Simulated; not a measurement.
# SeO, r2SCAN: a self-consistent calculation at fixed positions

Program: an electronic-structure code (development build), plane waves with its own PAW datasets. The system is an isolated atom, molecule or cluster in a periodic box.

## Input

Lengths are in Å, energies in eV and positions fractional. Keys for the starting density, mixing and convergence are left out.

```yaml
crystal:
  lattice:
    - [12.443359, 0.0, 0.0]
    - [0.0, 12.443359, 0.0]
    - [0.0, 0.0, 12.443359]
  atoms:
    - { symbol: Se, position: [0.5, 0.5, 0.433604207], spin: 1.0 }
    - { symbol: O, position: [0.5, 0.5, 0.566395793], spin: 1.0 }
kpoints:
  mp_grid: { grid: [1, 1, 1], shift: [0.0, 0.0, 0.0] }
magnetization:
  spin_polarized: true
scf:
  occupations: { method: fermi_dirac }
hamiltonian:
  pseudopotentials: { kind: paw }
  xc: r2scan
basis:
  ecutwfc: 500
```

## Result

- Free energy: -6043.6088 eV per cell, -3021.8044 eV per atom (its zero depends on the PAW datasets)
- Energy extrapolated to zero smearing: -6043.6087 eV per cell
- Valence electrons: 22
- k-points at the start of the run: 1
- Spin: collinear
- Total spin moment of the cell: about 2.0 μB

Electrons near each atom are the smooth valence density's integral over a sphere (radii in Å: Se 1.40, O 0.95). The spheres may overlap, only waves up to 11 Å⁻¹ are summed, and the values aren't ionic charges. The spin moments are the program's own, from other spheres that don't overlap.

| Atom | Electrons | Spin moment, μB |
|---|---|---|
| Se 1 | 15.44 | 0.20 |
| O 2 | 5.60 | 0.62 |

Long-wave Fourier components of the smooth valence density, as its integral over the cell times exp(-iG·r), in electrons:

| h k l | d, Å | Re | Im |
|---|---|---|---|
| 0 0 1 | 12.443 | -19.6 | -3.74 |
| 0 1 0 | 12.443 | -21.4 | 0.00 |
| 1 0 0 | 12.443 | -21.4 | 0.00 |
| 0 1 1 | 8.799 | 19.1 | 3.63 |
| 0 1 -1 | 8.799 | 19.1 | -3.63 |
| 1 0 1 | 8.799 | 19.1 | 3.63 |
| 1 0 -1 | 8.799 | 19.1 | -3.63 |
| 1 1 0 | 8.799 | 20.9 | 0.00 |
| 1 -1 0 | 8.799 | 20.9 | 0.00 |
| 1 1 1 | 7.184 | -18.6 | -3.52 |
| 1 1 -1 | 7.184 | -18.6 | 3.52 |
| 1 -1 1 | 7.184 | -18.6 | -3.52 |
| 1 -1 -1 | 7.184 | -18.6 | 3.52 |
| 0 0 2 | 6.222 | 13.4 | 6.32 |

This state isn't known to be the ground state.
